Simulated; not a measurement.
# La4CuLiO8, r2SCAN +U: a self-consistent calculation at fixed positions

Program: an electronic-structure code (development build), plane waves with its own PAW datasets. The cell is strained, with displaced atoms. It was generated, and needn't be a real material.

## Input

Lengths are in Å, energies in eV and positions fractional. Keys for the starting density, mixing and convergence are left out.

```yaml
crystal:
  lattice:
    - [-5.232357, -0.005106, 0.002527]
    - [-0.005106, -5.269497, -0.010456]
    - [-0.000611, 2.647845, 6.602945]
  atoms:
    - { symbol: La, position: [0.031756, 0.356991, 0.728178] }
    - { symbol: La, position: [0.012186, 0.629896, 0.266081] }
    - { symbol: La, position: [0.508634, 0.883135, 0.721631] }
    - { symbol: La, position: [0.504687, 0.139849, 0.281538] }
    - { symbol: Cu, position: [0.007861, 0.008082, 0.000862] }
    - { symbol: Li, position: [0.487806, 0.511918, 0.006461] }
    - { symbol: O, position: [0.767096, 0.795822, 0.022862] }
    - { symbol: O, position: [0.237686, 0.249784, 0.005629] }
    - { symbol: O, position: [0.749441, 0.243055, 0.003912] }
    - { symbol: O, position: [0.244616, 0.787367, 0.016903] }
    - { symbol: O, position: [0.997456, 0.193789, 0.370473] }
    - { symbol: O, position: [0.007459, 0.812586, 0.629291] }
    - { symbol: O, position: [0.498178, 0.686433, 0.370481] }
    - { symbol: O, position: [0.512655, 0.333384, 0.654189] }
kpoints:
  mp_grid: { grid: [4, 4, 3], shift: [0.0, 0.5, 0.5] }
magnetization:
  spin_polarized: false
scf:
  occupations: { method: cold, width: 0.0391 }
  lower_state_search: "off"
hamiltonian:
  pseudopotentials: { kind: paw }
  xc: r2scan
  hubbard: { projectors: atomic, sites: [{ species: Cu, l: d, u_eff: 2.77 }] }
basis:
  ecutwfc: 500
```

## Result

- Free energy: -36464.0223 eV per cell, -2604.5730 eV per atom (its zero depends on the PAW datasets)
- Energy extrapolated to zero smearing: -36464.0223 eV per cell
- Valence electrons: 114
- k-points at the start of the run: 24
- Spin: not polarised

Electrons near each atom are the smooth valence density's integral over a sphere (radii in Å: La 1.40, Cu 1.40, Li 1.40, O 0.95). The spheres may overlap, only waves up to 11 Å⁻¹ are summed, and the values aren't ionic charges.

| Atom | Electrons |
|---|---|
| La 1 | 8.20 |
| La 2 | 8.23 |
| La 3 | 8.21 |
| La 4 | 8.20 |
| Cu 5 | 20.84 |
| Li 6 | 3.89 |
| O 7 | 5.79 |
| O 8 | 5.83 |
| O 9 | 5.75 |
| O 10 | 5.81 |
| O 11 | 5.67 |
| O 12 | 5.66 |
| O 13 | 5.67 |
| O 14 | 5.66 |

Eigenvalues of the Hubbard occupation matrices (for one spin):

- Cu 5 3d: 0.73 0.99 0.99 0.99 1.00

Long-wave Fourier components of the smooth valence density, as the integral over the cell of the density times exp(-iG·r), in electrons:

| h k l | d, Å | Re | Im |
|---|---|---|---|
| 0 0 1 | 6.598 | 22.8 | -1.45 |
| 1 0 0 | 5.232 | 15.7 | -2.24 |
| 0 1 -1 | 4.900 | 15.3 | -1.68 |
| 0 1 0 | 4.887 | 17.1 | -1.91 |
| 1 0 1 | 4.102 | 15.7 | -1.75 |
| 1 0 -1 | 4.098 | 14.6 | -0.16 |
| 1 1 -1 | 3.579 | 12.9 | 0.33 |
| 1 1 0 | 3.575 | 12.0 | 0.17 |
| 1 -1 1 | 3.574 | 13.2 | 0.95 |
| 1 -1 0 | 3.568 | 11.6 | 1.51 |
| 0 1 -2 | 3.383 | 13.2 | 0.99 |
| 0 1 1 | 3.370 | 17.0 | -1.37 |
| 0 0 2 | 3.299 | 15.6 | -3.08 |
| 1 1 -2 | 2.842 | 11.9 | -2.48 |

This state isn't known to be the ground state.
